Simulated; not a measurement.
# HgH2Cl2, a composed functional: a self-consistent calculation at fixed positions

Program: an electronic-structure code (development build), plane waves with its own PAW datasets. The cell is a known structure type with other elements put in, at an estimated volume. It was generated, and needn't be a real material.

## Input

Lengths are in Å, energies in eV and positions fractional. Keys for the starting density, mixing and convergence are left out.

```yaml
crystal:
  lattice:
    - [4.097974, 4.153474, 0.0]
    - [4.097974, -4.153474, 0.0]
    - [0.0, 0.0, -3.967975]
  atoms:
    - { symbol: Hg, position: [0.0, 0.0, 0.0] }
    - { symbol: H, position: [0.25, 0.75, 0.0] }
    - { symbol: H, position: [0.75, 0.25, 0.0] }
    - { symbol: Cl, position: [0.226, 0.226, 0.5] }
    - { symbol: Cl, position: [0.774, 0.774, 0.5] }
kpoints:
  mp_grid: { grid: [2, 2, 4], shift: [0, 0, 0] }
magnetization:
  spin_polarized: false
scf:
  occupations: { method: fermi_dirac }
hamiltonian:
  pseudopotentials: { kind: paw }
  xc:
    exchange: pbe
    correlation: pbe
    exx: { coeff: 0.233, omega: 0.299 }
basis:
  ecutwfc: 420
```

## Result

The hybrid ran on the mesh above. Its free energy and density were then corrected to a 3×3×5 mesh, by adding the change that a PBE run showed between the two meshes.

- Free energy: -16005.1661 eV per cell, -3201.0332 eV per atom (its zero depends on the PAW datasets)
- Valence electrons: 36
- k-points at the start of the run: 9
- Spin: not polarised

Electrons near each atom are the smooth valence density's integral over a sphere (radii in Å: Hg 1.40, H 0.66, Cl 1.28). The spheres may overlap, only waves up to 11 Å⁻¹ are summed, and the values aren't ionic charges.

| Atom | Electrons |
|---|---|
| Hg 1 | 18.35 |
| H 2 | 0.46 |
| H 3 | 0.46 |
| Cl 4 | 6.07 |
| Cl 5 | 6.07 |

Long-wave Fourier components of the smooth valence density, as its integral over the cell times exp(-iG·r), in electrons:

| h k l | d, Å | Re | Im |
|---|---|---|---|
| 0 1 0 | 5.834 | 19.0 | 0.00 |
| 1 0 0 | 5.834 | 19.0 | 0.00 |
| 1 -1 0 | 4.154 | 23.3 | 0.00 |
| 1 1 0 | 4.098 | 7.37 | 0.00 |
| 0 0 1 | 3.968 | 6.81 | 0.00 |
| 0 1 1 | 3.281 | 12.2 | 0.00 |
| 0 1 -1 | 3.281 | 12.2 | 0.00 |
| 1 0 1 | 3.281 | 12.2 | 0.00 |
| 1 0 -1 | 3.281 | 12.2 | 0.00 |
| 0 2 0 | 2.917 | 4.75 | 0.00 |
| 2 0 0 | 2.917 | 4.75 | 0.00 |
| 1 -1 1 | 2.869 | 4.39 | 0.00 |
| 1 -1 -1 | 2.869 | 4.39 | 0.00 |
| 1 1 1 | 2.851 | 19.2 | 0.00 |

This state isn't known to be the ground state.
